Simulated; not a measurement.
# Cr4P4, a composed functional +U: a self-consistent calculation at fixed positions

Program: an electronic-structure code (development build), plane waves with its own PAW datasets. The cell is strained, with displaced atoms. It was generated, and needn't be a real material.

## Input

Lengths are in Å, energies in eV and positions fractional. Keys for the starting density, mixing and convergence are left out.

```yaml
crystal:
  lattice:
    - [5.885288, 0.053589, -0.014304]
    - [0.048411, 5.359845, -0.005748]
    - [-0.007537, -0.003353, 3.110866]
  atoms:
    - { symbol: Cr, position: [0.146, 0.99806, 0.30233] }
    - { symbol: Cr, position: [0.830255, 0.994079, 0.758096] }
    - { symbol: Cr, position: [0.659526, 0.514648, 0.75316] }
    - { symbol: Cr, position: [0.337805, 0.515279, 0.220357] }
    - { symbol: P, position: [0.631975, 0.208908, 0.252449] }
    - { symbol: P, position: [0.328177, 0.826196, 0.780314] }
    - { symbol: P, position: [0.147263, 0.266202, 0.753986] }
    - { symbol: P, position: [0.873231, 0.683767, 0.302283] }
kpoints:
  mp_grid: { grid: [3, 4, 6], shift: [0.0, 0.0, 0.0] }
magnetization:
  spin_polarized: false
scf:
  occupations: { method: fermi_dirac }
  lower_state_search: "off"
hamiltonian:
  pseudopotentials: { kind: paw }
  xc:
    exchange: { pbe: { weight: 1.0, kappa: 0.545, mu: 0.1557 } }
    correlation: lda
  hubbard:
    projectors: all-electron-ortho-atomic
    sites: [{ species: Cr, l: d, u_eff: 4.33 }]
basis:
  ecutwfc: 420
```

## Result

- Free energy: -16527.2656 eV per cell, -2065.9082 eV per atom (its zero depends on the PAW datasets)
- Energy extrapolated to zero smearing: -16527.1877 eV per cell
- Valence electrons: 76
- k-points at the start of the run: 38
- Spin: not polarised

Electrons near each atom are the smooth valence density's integral over a sphere (radii in Å: Cr 1.40, P 1.39). The spheres may overlap, only waves up to 11 Å⁻¹ are summed, and the values aren't ionic charges.

| Atom | Electrons |
|---|---|
| Cr 1 | 15.01 |
| Cr 2 | 14.32 |
| Cr 3 | 14.33 |
| Cr 4 | 14.19 |
| P 5 | 5.14 |
| P 6 | 5.48 |
| P 7 | 5.41 |
| P 8 | 5.28 |

Eigenvalues of the Hubbard occupation matrices (for one spin):

- Cr 1 3d: 0.33 0.40 0.65 0.70 0.74
- Cr 2 3d: 0.26 0.43 0.58 0.62 0.82
- Cr 3 3d: 0.24 0.33 0.62 0.72 0.81
- Cr 4 3d: 0.29 0.38 0.59 0.66 0.80

Long-wave Fourier components of the smooth valence density, as the integral over the cell of the density times exp(-iG·r), in electrons:

| h k l | d, Å | Re | Im |
|---|---|---|---|
| 1 0 0 | 5.885 | 0.96 | 0.05 |
| 0 1 0 | 5.359 | 0.88 | 2.34 |
| 1 1 0 | 3.998 | 21.6 | -0.32 |
| 1 -1 0 | 3.927 | 21.6 | -0.15 |
| 0 0 1 | 3.111 | -0.94 | 0.66 |
| 2 0 0 | 2.942 | -17.2 | -1.49 |
| 1 0 -1 | 2.756 | 22.0 | 1.59 |
| 1 0 1 | 2.745 | -27.9 | -0.01 |
| 0 1 -1 | 2.693 | -3.82 | -0.97 |
| 0 1 1 | 2.688 | -4.14 | 0.84 |
| 0 2 0 | 2.680 | 30.3 | -2.70 |
| 2 1 0 | 2.599 | -4.37 | -2.26 |
| 2 -1 0 | 2.560 | 4.74 | -0.02 |
| 1 1 -1 | 2.461 | -2.92 | 5.40 |

This state isn't known to be the ground state. Spin polarisation was switched off, and a magnetic state may lie much lower.
